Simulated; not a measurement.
# CaTe, PBE: a self-consistent calculation at fixed positions

Program: an electronic-structure code (development build), plane waves with its own PAW datasets. The cell is a known structure type with other elements put in, then strained and with its atoms displaced. It was generated, and needn't be a real material.

## Input

Lengths are in Å, energies in eV and positions fractional. Keys for the starting density, mixing and convergence are left out.

```yaml
crystal:
  lattice:
    - [-0.010698, 3.200592, 3.230739]
    - [3.15713, -0.008894, 3.228935]
    - [3.108824, 3.150482, 0.039412]
  atoms:
    - { symbol: Ca, position: [0.001959, 0.022139, 0.038767] }
    - { symbol: Te, position: [0.490805, 0.486762, 0.50659] }
kpoints:
  mp_grid: { grid: [5, 5, 5], shift: [0.0, 0.5, 0.5] }
magnetization:
  spin_polarized: false
scf:
  occupations: { method: fermi_dirac }
  lower_state_search: "off"
hamiltonian:
  pseudopotentials: { kind: paw }
  xc: pbe
basis:
  ecutwfc: 420
```

## Result

- Free energy: -8799.9951 eV per cell, -4399.9976 eV per atom (its zero depends on the PAW datasets)
- Energy extrapolated to zero smearing: -8799.9951 eV per cell
- Valence electrons: 26
- k-points at the start of the run: 63
- Spin: not polarised

Electrons near each atom are the smooth valence density's integral over a sphere (radii in Å: Ca 1.40, Te 1.40). The spheres may overlap, only waves up to 11 Å⁻¹ are summed, and the values aren't ionic charges.

| Atom | Electrons |
|---|---|
| Ca 1 | 8.42 |
| Te 2 | 14.26 |

Long-wave Fourier components of the smooth valence density, as the integral over the cell of the density times exp(-iG·r), in electrons:

| h k l | d, Å | Re | Im |
|---|---|---|---|
| 1 0 0 | 3.691 | -4.60 | -0.73 |
| 0 1 0 | 3.689 | -4.64 | -1.84 |
| 1 1 1 | 3.674 | -5.04 | -3.63 |
| 0 0 1 | 3.614 | -4.71 | -1.11 |
| 1 1 0 | 3.210 | 15.7 | 0.52 |
| 1 0 1 | 3.179 | 15.6 | -1.32 |
| 0 1 1 | 3.138 | 15.1 | -1.74 |
| 2 1 1 | 2.274 | 10.8 | -0.60 |
| 1 2 1 | 2.257 | 10.5 | -0.89 |
| 1 -1 0 | 2.255 | 11.1 | 0.35 |
| 0 1 -1 | 2.244 | 11.0 | 1.29 |
| 1 0 -1 | 2.230 | 10.9 | 1.63 |
| 1 1 2 | 2.213 | 10.1 | -2.07 |
| 2 2 1 | 1.940 | -2.56 | -3.17 |

This state isn't known to be the ground state.
